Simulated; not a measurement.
# Bi4La2Au2, r2SCAN: a self-consistent calculation at fixed positions

Program: an electronic-structure code (development build), plane waves with its own PAW datasets. The cell is strained, with displaced atoms. It was generated, and needn't be a real material.

## Input

Lengths are in Å, energies in eV and positions fractional. Keys for the starting density, mixing and convergence are left out.

```yaml
crystal:
  lattice:
    - [4.661984, -0.094463, -0.023328]
    - [-0.094463, 4.554595, 0.006617]
    - [-0.050138, 0.014221, 9.927194]
  atoms:
    - { symbol: Bi, position: [0.243128, 0.267093, 0.856114] }
    - { symbol: Bi, position: [0.746965, 0.78408, 0.1937] }
    - { symbol: La, position: [0.741586, 0.742997, 0.765943] }
    - { symbol: La, position: [0.278928, 0.281041, 0.239614] }
    - { symbol: Bi, position: [0.793573, 0.218969, 0.503913] }
    - { symbol: Bi, position: [0.23839, 0.748097, 0.516332] }
    - { symbol: Au, position: [0.729475, 0.266928, 0.996675] }
    - { symbol: Au, position: [0.203516, 0.810557, 0.988852] }
kpoints:
  mp_grid: { grid: [4, 4, 2], shift: [0.0, 0.5, 0.0] }
magnetization:
  spin_polarized: false
scf:
  occupations: { method: fermi_dirac }
  lower_state_search: "off"
hamiltonian:
  pseudopotentials: { kind: paw }
  xc: r2scan
basis:
  ecutwfc: 500
```

## Result

- Free energy: -88504.9364 eV per cell, -11063.1171 eV per atom (its zero depends on the PAW datasets)
- Energy extrapolated to zero smearing: -88504.8851 eV per cell
- Valence electrons: 120
- k-points at the start of the run: 16
- Spin: not polarised

Electrons near each atom are the smooth valence density's integral over a sphere (radii in Å: Bi 1.40, La 1.40, Au 1.40). The spheres may overlap, only waves up to 11 Å⁻¹ are summed, and the values aren't ionic charges.

| Atom | Electrons |
|---|---|
| Bi 1 | 13.20 |
| Bi 2 | 12.99 |
| La 3 | 8.23 |
| La 4 | 8.23 |
| Bi 5 | 12.93 |
| Bi 6 | 12.93 |
| Au 7 | 18.03 |
| Au 8 | 18.10 |

Long-wave Fourier components of the smooth valence density, as its integral over the cell times exp(-iG·r), in electrons:

| h k l | d, Å | Re | Im |
|---|---|---|---|
| 0 0 1 | 9.927 | 23.4 | 1.24 |
| 0 0 2 | 4.963 | 28.4 | 4.13 |
| 1 0 0 | 4.659 | 4.95 | 0.28 |
| 0 1 0 | 4.552 | 5.60 | -0.83 |
| 1 0 -1 | 4.234 | -8.63 | -3.54 |
| 1 0 1 | 4.201 | 6.22 | 0.00 |
| 0 1 1 | 4.142 | 6.13 | -5.46 |
| 0 1 -1 | 4.133 | -2.29 | -2.12 |
| 1 0 -2 | 3.414 | -6.52 | -5.09 |
| 1 0 2 | 3.380 | 18.8 | -3.45 |
| 0 1 2 | 3.359 | 17.7 | -7.05 |
| 0 1 -2 | 3.350 | -7.93 | -3.92 |
| 1 -1 0 | 3.325 | -12.6 | -4.09 |
| 0 0 3 | 3.309 | -9.71 | 14.8 |

This state isn't known to be the ground state.
